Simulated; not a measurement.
# Se8Cu2V2K4, r2SCAN: a self-consistent calculation at fixed positions

Program: an electronic-structure code (development build), plane waves with its own PAW datasets. The cell is a slab in vacuum. It was generated, and needn't be a real material.

## Input

Lengths are in Å, energies in eV and positions fractional. Keys for the starting density, mixing and convergence are left out.

```yaml
crystal:
  lattice:
    - [6.981945, 0.0, 0.0]
    - [-1.307552, -11.696429, 0.0]
    - [0.0, 0.0, 13.75341]
  atoms:
    - { symbol: Se, position: [0.121155, 0.116121, 0.057569] }
    - { symbol: Se, position: [0.561919, 0.090185, 0.165497] }
    - { symbol: Se, position: [0.474468, 0.355419, 0.037957] }
    - { symbol: Se, position: [0.281301, 0.292621, 0.269601] }
    - { symbol: Se, position: [0.171654, 0.784728, 0.294015] }
    - { symbol: Se, position: [0.71069, 0.813641, 0.192968] }
    - { symbol: Se, position: [0.814904, 0.543591, 0.323091] }
    - { symbol: Se, position: [0.001147, 0.605445, 0.09369] }
    - { symbol: Cu, position: [0.503304, 0.158784, 0.313852] }
    - { symbol: Cu, position: [0.785183, 0.735124, 0.050535] }
    - { symbol: V, position: [0.34885, 0.208344, 0.143593] }
    - { symbol: V, position: [0.924641, 0.691786, 0.223234] }
    - { symbol: K, position: [0.98566, 0.02239, 0.289928] }
    - { symbol: K, position: [0.873605, 0.34049, 0.157067] }
    - { symbol: K, position: [0.31504, 0.868658, 0.072323] }
    - { symbol: K, position: [0.41067, 0.544434, 0.197818] }
kpoints:
  mp_grid: { grid: [3, 2, 1], shift: [0.0, 0.0, 0.0] }
magnetization:
  spin_polarized: false
scf:
  occupations: { method: fermi_dirac }
  lower_state_search: "off"
hamiltonian:
  pseudopotentials: { kind: paw }
  xc: r2scan
basis:
  ecutwfc: 500
```

## Result

- Free energy: -69101.2301 eV per cell, -4318.8269 eV per atom (its zero depends on the PAW datasets)
- Energy extrapolated to zero smearing: -69101.2203 eV per cell
- Valence electrons: 228
- k-points at the start of the run: 4
- Spin: not polarised

Electrons near each atom are the smooth valence density's integral over a sphere (radii in Å: Se 1.40, Cu 1.40, V 1.40, K 1.40). The spheres may overlap, only waves up to 11 Å⁻¹ are summed, and the values aren't ionic charges.

| Atom | Electrons |
|---|---|
| Se 1 | 15.14 |
| Se 2 | 15.30 |
| Se 3 | 15.01 |
| Se 4 | 15.38 |
| Se 5 | 15.17 |
| Se 6 | 15.27 |
| Se 7 | 15.04 |
| Se 8 | 15.30 |
| Cu 9 | 18.43 |
| Cu 10 | 18.49 |
| V 11 | 13.11 |
| V 12 | 12.98 |
| K 13 | 7.83 |
| K 14 | 7.83 |
| K 15 | 7.82 |
| K 16 | 7.84 |

Long-wave Fourier components of the smooth valence density, as its integral over the cell times exp(-iG·r), in electrons:

| h k l | d, Å | Re | Im |
|---|---|---|---|
| 0 0 1 | 13.753 | 76.9 | -164 |
| 0 1 0 | 11.696 | 1.39 | -0.08 |
| 0 1 1 | 8.910 | 0.17 | -0.41 |
| 0 1 -1 | 8.910 | 0.16 | 6.99 |
| 1 0 0 | 6.939 | -3.19 | 1.82 |
| 0 0 2 | 6.877 | -47.5 | -57.2 |
| 1 -1 0 | 6.282 | 25.9 | -70.2 |
| 1 0 1 | 6.195 | 1.46 | 5.46 |
| 1 0 -1 | 6.195 | -0.87 | -1.50 |
| 0 1 2 | 5.928 | -0.43 | -2.83 |
| 0 1 -2 | 5.928 | -11.6 | 4.38 |
| 0 2 0 | 5.848 | -48.3 | -35.2 |
| 1 -1 1 | 5.714 | -21.0 | -20.8 |
| 1 -1 -1 | 5.714 | 74.9 | -6.14 |

This state isn't known to be the ground state.
